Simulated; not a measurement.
# Cs2Y2Zn2Ge6, a composed functional: a self-consistent calculation at fixed positions

Program: an electronic-structure code (development build), plane waves with its own PAW datasets. The cell is a known structure type with other elements put in, then strained and with its atoms displaced. It was generated, and needn't be a real material.

## Input

Lengths are in Å, energies in eV and positions fractional. Keys for the starting density, mixing and convergence are left out.

```yaml
crystal:
  lattice:
    - [3.890061, 0.007833, -0.001453]
    - [1.930108, -7.477798, -0.01836]
    - [0.003845, -0.024502, -10.418336]
  atoms:
    - { symbol: Cs, position: [0.756474, 0.500405, 0.747755] }
    - { symbol: Cs, position: [0.264012, 0.494418, 0.247609] }
    - { symbol: "Y", position: [0.965565, 0.00025, 0.004973] }
    - { symbol: "Y", position: [0.005977, 0.991058, 0.498778] }
    - { symbol: Zn, position: [0.453782, 0.09291, 0.743218] }
    - { symbol: Zn, position: [0.537654, 0.923714, 0.252389] }
    - { symbol: Ge, position: [0.381235, 0.254615, 0.942765] }
    - { symbol: Ge, position: [0.61689, 0.757737, 0.447605] }
    - { symbol: Ge, position: [0.628995, 0.752939, 0.060167] }
    - { symbol: Ge, position: [0.375775, 0.249729, 0.560152] }
    - { symbol: Ge, position: [0.05421, 0.884989, 0.750964] }
    - { symbol: Ge, position: [0.937886, 0.112594, 0.252232] }
kpoints:
  mp_grid: { grid: [5, 3, 2], shift: [0.0, 0.0, 0.5] }
magnetization:
  spin_polarized: false
scf:
  occupations: { method: gaussian, width: 0.039 }
  lower_state_search: "off"
hamiltonian:
  pseudopotentials: { kind: paw }
  xc: { exchange: r2scan, correlation: pbesol }
basis:
  ecutwfc: 500
```

## Result

- Free energy: -51632.5312 eV per cell, -4302.7109 eV per atom (its zero depends on the PAW datasets)
- Energy extrapolated to zero smearing: -51632.5295 eV per cell
- Valence electrons: 148
- k-points at the start of the run: 15
- Spin: not polarised

Electrons near each atom are the smooth valence density's integral over a sphere (radii in Å: Cs 1.40, Y 1.40, Zn 1.40, Ge 1.40). The spheres may overlap, only waves up to 11 Å⁻¹ are summed, and the values aren't ionic charges.

| Atom | Electrons |
|---|---|
| Cs 1 | 6.77 |
| Cs 2 | 6.76 |
| Y 3 | 9.13 |
| Y 4 | 9.18 |
| Zn 5 | 11.67 |
| Zn 6 | 11.65 |
| Ge 7 | 12.89 |
| Ge 8 | 13.00 |
| Ge 9 | 12.95 |
| Ge 10 | 12.98 |
| Ge 11 | 12.96 |
| Ge 12 | 13.06 |

Long-wave Fourier components of the smooth valence density, as its integral over the cell times exp(-iG·r), in electrons:

| h k l | d, Å | Re | Im |
|---|---|---|---|
| 0 0 1 | 10.418 | -0.92 | -0.03 |
| 0 1 0 | 7.482 | 43.8 | -0.58 |
| 0 1 1 | 6.091 | 10.7 | -1.93 |
| 0 1 -1 | 6.064 | -13.4 | 1.02 |
| 0 0 2 | 5.209 | -4.11 | -2.06 |
| 0 1 2 | 4.285 | -9.20 | 1.58 |
| 0 1 -2 | 4.266 | -9.32 | 1.97 |
| 1 0 0 | 3.769 | -16.3 | 1.33 |
| 1 1 0 | 3.761 | -15.1 | 3.54 |
| 0 2 0 | 3.741 | -9.59 | 2.13 |
| 1 0 -1 | 3.544 | -14.2 | 1.81 |
| 1 0 1 | 3.543 | 15.4 | 2.41 |
| 1 1 1 | 3.540 | -14.2 | 1.63 |
| 1 1 -1 | 3.536 | 15.2 | 2.90 |

This state isn't known to be the ground state.
